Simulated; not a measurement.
# SiAl, a composed functional: a self-consistent calculation at fixed positions

Program: an electronic-structure code (development build), plane waves with its own PAW datasets. The system is an isolated atom, molecule or cluster in a periodic box.

## Input

Lengths are in Å, energies in eV and positions fractional. Keys for the starting density, mixing and convergence are left out.

```yaml
crystal:
  lattice:
    - [10.30298, 0.0, 0.0]
    - [0.0, 9.464634, 0.0]
    - [0.0, 0.0, 11.856518]
  atoms:
    - { symbol: Si, position: [0.525191348, 0.486043614, 0.609937532], spin: 0.5 }
    - { symbol: Al, position: [0.474808652, 0.513956386, 0.390062468], spin: 0.5 }
kpoints:
  mp_grid: { grid: [1, 1, 1], shift: [0, 0, 0] }
magnetization:
  spin_polarized: true
scf:
  occupations: { method: fermi_dirac }
hamiltonian:
  pseudopotentials: { kind: paw }
  xc: { preset: r2scan0, exx: 0.124 }
basis:
  ecutwfc: 500
```

## Result

- Free energy: -1173.6007 eV per cell, -586.8004 eV per atom (its zero depends on the PAW datasets)
- Valence electrons: 7
- k-points at the start of the run: 1
- Spin: collinear
- Total spin moment of the cell: about 3.0 μB

Electrons near each atom are the smooth valence density's integral over a sphere (radii in Å: Si 1.40, Al 1.40). The spheres may overlap, only waves up to 11 Å⁻¹ are summed, and the values aren't ionic charges. The spin moments are the program's own, from other spheres that don't overlap.

| Atom | Electrons | Spin moment, μB |
|---|---|---|
| Si 1 | 2.71 | 0.85 |
| Al 2 | 1.58 | 0.23 |

Long-wave Fourier components of the smooth valence density, as its integral over the cell times exp(-iG·r), in electrons:

| h k l | d, Å | Re | Im |
|---|---|---|---|
| 0 0 1 | 11.857 | -4.89 | 0.81 |
| 1 0 0 | 10.303 | -6.05 | 0.19 |
| 0 1 0 | 9.465 | -5.96 | -0.10 |
| 1 0 1 | 7.777 | 3.68 | -0.89 |
| 1 0 -1 | 7.777 | 4.78 | 0.57 |
| 0 1 1 | 7.397 | 4.46 | -0.64 |
| 0 1 -1 | 7.397 | 3.86 | 0.81 |
| 1 1 0 | 6.970 | 5.23 | -0.07 |
| 1 -1 0 | 6.970 | 5.09 | -0.26 |
| 1 1 1 | 6.009 | -3.44 | 0.72 |
| 1 1 -1 | 6.009 | -3.87 | -0.59 |
| 1 -1 1 | 6.009 | -2.83 | 0.87 |
| 1 -1 -1 | 6.009 | -4.29 | -0.43 |
| 0 0 2 | 5.928 | 0.97 | -1.17 |

This state isn't known to be the ground state.
